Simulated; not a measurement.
# Sc6Te6, PBE: a self-consistent calculation at fixed positions

Program: an electronic-structure code (development build), plane waves with its own PAW datasets. The cell is a slab in vacuum. It was generated, and needn't be a real material.

## Input

Lengths are in Å, energies in eV and positions fractional. Keys for the starting density, mixing and convergence are left out.

```yaml
crystal:
  lattice:
    - [6.981833, 0.0, 0.0]
    - [-0.152622, -4.121891, 0.0]
    - [0.0, 0.0, 17.839925]
  atoms:
    - { symbol: Sc, position: [0.992848, 0.912573, 0.029208] }
    - { symbol: Sc, position: [0.97199, 0.42325, 0.236624] }
    - { symbol: Sc, position: [0.967572, 0.004287, 0.432395] }
    - { symbol: Sc, position: [0.490856, 0.957378, 0.030832] }
    - { symbol: Sc, position: [0.508379, 0.462885, 0.23416] }
    - { symbol: Sc, position: [0.452702, 0.980289, 0.438248] }
    - { symbol: Te, position: [0.244165, 0.437341, 0.100199] }
    - { symbol: Te, position: [0.225029, 0.994846, 0.298897] }
    - { symbol: Te, position: [0.227429, 0.506536, 0.499406] }
    - { symbol: Te, position: [0.733313, 0.926592, 0.156707] }
    - { symbol: Te, position: [0.723884, 0.463295, 0.360135] }
    - { symbol: Te, position: [0.712408, 0.989245, 0.554085] }
kpoints:
  mp_grid: { grid: [3, 5, 1], shift: [0.5, 0.0, 0.0] }
magnetization:
  spin_polarized: false
scf:
  occupations: { method: fermi_dirac }
  lower_state_search: "off"
hamiltonian:
  pseudopotentials: { kind: paw }
  xc: pbe
basis:
  ecutwfc: 420
```

## Result

- Free energy: -54703.7631 eV per cell, -4558.6469 eV per atom (its zero depends on the PAW datasets)
- Energy extrapolated to zero smearing: -54703.5738 eV per cell
- Valence electrons: 162
- k-points at the start of the run: 8
- Spin: not polarised

Electrons near each atom are the smooth valence density's integral over a sphere (radii in Å: Sc 1.40, Te 1.40). The spheres may overlap, only waves up to 11 Å⁻¹ are summed, and the values aren't ionic charges.

| Atom | Electrons |
|---|---|
| Sc 1 | 9.36 |
| Sc 2 | 9.55 |
| Sc 3 | 9.49 |
| Sc 4 | 9.40 |
| Sc 5 | 9.58 |
| Sc 6 | 9.57 |
| Te 7 | 14.22 |
| Te 8 | 14.27 |
| Te 9 | 14.21 |
| Te 10 | 14.28 |
| Te 11 | 14.31 |
| Te 12 | 14.12 |

Long-wave Fourier components of the smooth valence density, as its integral over the cell times exp(-iG·r), in electrons:

| h k l | d, Å | Re | Im |
|---|---|---|---|
| 0 0 1 | 17.840 | -20.7 | -78.1 |
| 0 0 2 | 8.920 | 23.1 | -10.6 |
| 1 0 0 | 6.977 | -2.32 | 1.01 |
| 1 0 1 | 6.498 | -0.66 | -7.02 |
| 1 0 -1 | 6.498 | 3.30 | -5.62 |
| 0 0 3 | 5.947 | -11.6 | -11.9 |
| 1 0 2 | 5.496 | 1.91 | -3.79 |
| 1 0 -2 | 5.496 | -4.63 | -9.66 |
| 1 0 3 | 4.526 | -7.17 | -2.28 |
| 1 0 -3 | 4.526 | 11.2 | -0.66 |
| 0 0 4 | 4.460 | 15.5 | -15.5 |
| 0 1 0 | 4.122 | 15.0 | 1.01 |
| 0 1 1 | 4.016 | -4.62 | 9.13 |
| 0 1 -1 | 4.016 | 3.85 | -0.43 |

This state isn't known to be the ground state.
